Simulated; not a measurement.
# F8Be6Sr2, PBEsol: a self-consistent calculation at fixed positions

Program: an electronic-structure code (development build), plane waves with its own PAW datasets. The cell is a known structure type with other elements put in, at an estimated volume, with no exact symmetry. It was generated, and needn't be a real material.

## Input

Lengths are in Å, energies in eV and positions fractional. Keys for the starting density, mixing and convergence are left out.

```yaml
crystal:
  lattice:
    - [4.8674581, 0.07875914, -0.02853647]
    - [-2.3655219, 4.09714973, -0.01356527]
    - [-0.05544455, -0.06244414, 9.16049006]
  atoms:
    - { symbol: F, position: [0.660559, 0.324749, 0.249842] }
    - { symbol: F, position: [0.345075, 0.66501, 0.75942] }
    - { symbol: Be, position: [0.014373, 0.99116, 0.001909] }
    - { symbol: Be, position: [0.001066, 0.999501, 0.486538] }
    - { symbol: F, position: [0.66983, 0.007542, 0.005736] }
    - { symbol: F, position: [0.342626, 0.31114, 0.497977] }
    - { symbol: F, position: [0.973307, 0.666059, 0.999423] }
    - { symbol: F, position: [0.664152, 0.033484, 0.501941] }
    - { symbol: F, position: [0.316336, 0.341028, 0.986079] }
    - { symbol: F, position: [0.003592, 0.657449, 0.50004] }
    - { symbol: Sr, position: [0.318498, 0.631925, 0.253742] }
    - { symbol: Sr, position: [0.672701, 0.331898, 0.744381] }
    - { symbol: Be, position: [0.305241, 0.646817, 0.574466] }
    - { symbol: Be, position: [0.321496, 0.644312, 0.920965] }
    - { symbol: Be, position: [0.675192, 0.331182, 0.072832] }
    - { symbol: Be, position: [0.681971, 0.307911, 0.434242] }
kpoints:
  mp_grid: { grid: [4, 4, 2], shift: [0.5, 0.0, 0.5] }
magnetization:
  spin_polarized: false
scf:
  occupations: { method: fermi_dirac }
  lower_state_search: "off"
hamiltonian:
  pseudopotentials: { kind: paw }
  xc: pbesol
basis:
  ecutwfc: 420
```

## Result

- Free energy: -13928.1855 eV per cell, -870.5116 eV per atom (its zero depends on the PAW datasets)
- Energy extrapolated to zero smearing: -13928.0806 eV per cell
- Valence electrons: 88
- k-points at the start of the run: 16
- Spin: not polarised

Electrons near each atom are the smooth valence density's integral over a sphere (radii in Å: F 0.96, Be 1.31, Sr 1.40). The spheres may overlap, only waves up to 11 Å⁻¹ are summed, and the values aren't ionic charges.

| Atom | Electrons |
|---|---|
| F 1 | 6.76 |
| F 2 | 6.80 |
| Be 3 | 4.41 |
| Be 4 | 3.49 |
| F 5 | 6.77 |
| F 6 | 6.79 |
| F 7 | 6.83 |
| F 8 | 6.85 |
| F 9 | 6.82 |
| F 10 | 6.81 |
| Sr 11 | 8.15 |
| Sr 12 | 8.16 |
| Be 13 | 3.05 |
| Be 14 | 4.34 |
| Be 15 | 3.57 |
| Be 16 | 4.74 |

Long-wave Fourier components of the smooth valence density, as its integral over the cell times exp(-iG·r), in electrons:

| h k l | d, Å | Re | Im |
|---|---|---|---|
| 0 0 1 | 9.159 | -0.22 | 0.31 |
| 0 0 2 | 4.580 | 15.4 | 1.38 |
| 1 0 0 | 4.254 | -11.3 | 0.57 |
| 1 -1 0 | 4.135 | -12.2 | -0.40 |
| 0 1 0 | 4.135 | -12.6 | -3.16 |
| 1 0 -1 | 3.884 | -0.26 | 0.91 |
| 1 0 1 | 3.834 | 1.87 | -0.35 |
| 0 1 -1 | 3.787 | 1.15 | 2.06 |
| 1 -1 -1 | 3.773 | 3.45 | 2.14 |
| 1 -1 1 | 3.764 | 1.16 | 2.29 |
| 0 1 1 | 3.750 | -2.31 | 2.22 |
| 1 0 -2 | 3.144 | 8.28 | 1.13 |
| 1 0 2 | 3.091 | 13.1 | 0.36 |
| 0 1 -2 | 3.089 | 11.2 | 0.30 |

This state isn't known to be the ground state.
